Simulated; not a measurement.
# Al4P4, PBE: a self-consistent calculation at fixed positions

Program: an electronic-structure code (development build), plane waves with its own PAW datasets. The cell is a known structure type with other elements put in, at an estimated volume. It was generated, and needn't be a real material.

## Input

Lengths are in Å, energies in eV and positions fractional. Keys for the starting density, mixing and convergence are left out.

```yaml
crystal:
  lattice:
    - [5.410423, 0.0, 0.0]
    - [0.0, 3.361453, 0.0]
    - [0.0, 0.0, 6.009065]
  atoms:
    - { symbol: Al, position: [0.015, 0.25, 0.2] }
    - { symbol: Al, position: [0.485, 0.75, 0.7] }
    - { symbol: Al, position: [0.515, 0.25, 0.3] }
    - { symbol: Al, position: [0.985, 0.75, 0.8] }
    - { symbol: P, position: [0.2, 0.25, 0.57] }
    - { symbol: P, position: [0.3, 0.75, 0.07] }
    - { symbol: P, position: [0.7, 0.25, 0.93] }
    - { symbol: P, position: [0.8, 0.75, 0.43] }
kpoints:
  mp_grid: { grid: [4, 5, 3], shift: [0.0, 0.5, 0.0] }
magnetization:
  spin_polarized: false
scf:
  occupations: { method: gaussian, width: 0.0562 }
  lower_state_search: "off"
hamiltonian:
  pseudopotentials: { kind: paw }
  xc: pbe
basis:
  ecutwfc: 420
```

## Result

- Free energy: -5173.7697 eV per cell, -646.7212 eV per atom (its zero depends on the PAW datasets)
- Energy extrapolated to zero smearing: -5173.7687 eV per cell
- Valence electrons: 32
- k-points at the start of the run: 18
- Spin: not polarised

Electrons near each atom are the smooth valence density's integral over a sphere (radii in Å: Al 1.40, P 1.39). The spheres may overlap, only waves up to 11 Å⁻¹ are summed, and the values aren't ionic charges.

| Atom | Electrons |
|---|---|
| Al 1 | 2.66 |
| Al 2 | 2.66 |
| Al 3 | 2.66 |
| Al 4 | 2.66 |
| P 5 | 5.00 |
| P 6 | 5.00 |
| P 7 | 5.00 |
| P 8 | 5.00 |

Long-wave Fourier components of the smooth valence density, as its integral over the cell times exp(-iG·r), in electrons:

| h k l | d, Å | Re | Im |
|---|---|---|---|
| 1 0 1 | 4.021 | -1.71 | 0.00 |
| 1 0 -1 | 4.021 | -1.71 | 0.00 |
| 0 0 2 | 3.005 | 3.02 | 0.00 |
| 0 1 1 | 2.934 | 1.19 | 0.00 |
| 0 1 -1 | 2.934 | -1.19 | 0.00 |
| 2 0 0 | 2.705 | -3.76 | 0.00 |
| 1 0 2 | 2.627 | -4.01 | 0.00 |
| 1 0 -2 | 2.627 | 4.01 | 0.00 |
| 1 1 1 | 2.579 | 4.29 | 0.00 |
| 1 1 -1 | 2.579 | 4.29 | 0.00 |
| 1 -1 1 | 2.579 | -4.29 | 0.00 |
| 1 -1 -1 | 2.579 | -4.29 | 0.00 |
| 2 0 1 | 2.467 | 0.87 | 0.00 |
| 2 0 -1 | 2.467 | -0.87 | 0.00 |

This state isn't known to be the ground state.
